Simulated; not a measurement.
# NCH3F2, a composed functional: a self-consistent calculation at fixed positions

Program: an electronic-structure code (development build), plane waves with its own PAW datasets. The system is an isolated atom, molecule or cluster in a periodic box.

## Input

Lengths are in Å, energies in eV and positions fractional. Keys for the starting density, mixing and convergence are left out.

```yaml
crystal:
  lattice:
    - [12.073638, 0.0, 0.0]
    - [0.0, 12.360311, 0.0]
    - [0.0, 0.0, 11.650841]
  atoms:
    - { symbol: "N", position: [0.480367556, 0.532855259, 0.409859122] }
    - { symbol: C, position: [0.501350467, 0.494413628, 0.528471935] }
    - { symbol: H, position: [0.499836766, 0.613666394, 0.412633764] }
    - { symbol: H, position: [0.395506609, 0.525833682, 0.410441257] }
    - { symbol: H, position: [0.443822368, 0.526206729, 0.590140878] }
    - { symbol: F, position: [0.604493391, 0.527551948, 0.559064306] }
    - { symbol: F, position: [0.500603993, 0.386333606, 0.534256045] }
kpoints:
  mp_grid: { grid: [1, 1, 1], shift: [0, 0, 0] }
magnetization:
  spin_polarized: false
scf:
  occupations: { method: fixed }
hamiltonian:
  pseudopotentials: { kind: paw }
  xc:
    exchange: pbe
    correlation: pbe
    exx: { coeff: 0.164, omega: 0.104 }
basis:
  ecutwfc: 420
```

## Result

- Free energy: -2298.7119 eV per cell, -328.3874 eV per atom (its zero depends on the PAW datasets)
- Valence electrons: 26
- k-points at the start of the run: 1
- Spin: not polarised

Electrons near each atom are the smooth valence density's integral over a sphere (radii in Å: N 1.02, C 1.06, H 0.66, F 0.96). The spheres may overlap, only waves up to 11 Å⁻¹ are summed, and the values aren't ionic charges.

| Atom | Electrons |
|---|---|
| N 1 | 5.44 |
| C 2 | 5.39 |
| H 3 | 0.94 |
| H 4 | 0.95 |
| H 5 | 0.93 |
| F 6 | 6.87 |
| F 7 | 6.88 |

Long-wave Fourier components of the smooth valence density, as its integral over the cell times exp(-iG·r), in electrons:

| h k l | d, Å | Re | Im |
|---|---|---|---|
| 0 1 0 | 12.360 | -23.3 | -1.68 |
| 1 0 0 | 12.074 | -23.7 | 2.94 |
| 0 0 1 | 11.651 | -23.4 | 1.51 |
| 1 1 0 | 8.637 | 20.6 | -0.90 |
| 1 -1 0 | 8.637 | 21.5 | -4.81 |
| 0 1 1 | 8.478 | 22.2 | 0.65 |
| 0 1 -1 | 8.478 | 19.5 | 3.15 |
| 1 0 1 | 8.384 | 19.4 | -3.86 |
| 1 0 -1 | 8.384 | 23.3 | -1.75 |
| 1 1 1 | 6.938 | -17.9 | 1.05 |
| 1 1 -1 | 6.938 | -18.9 | 0.12 |
| 1 -1 1 | 6.938 | -16.0 | 6.01 |
| 1 -1 -1 | 6.938 | -22.6 | 3.71 |
| 0 2 0 | 6.180 | 16.5 | 1.39 |

This state isn't known to be the ground state.
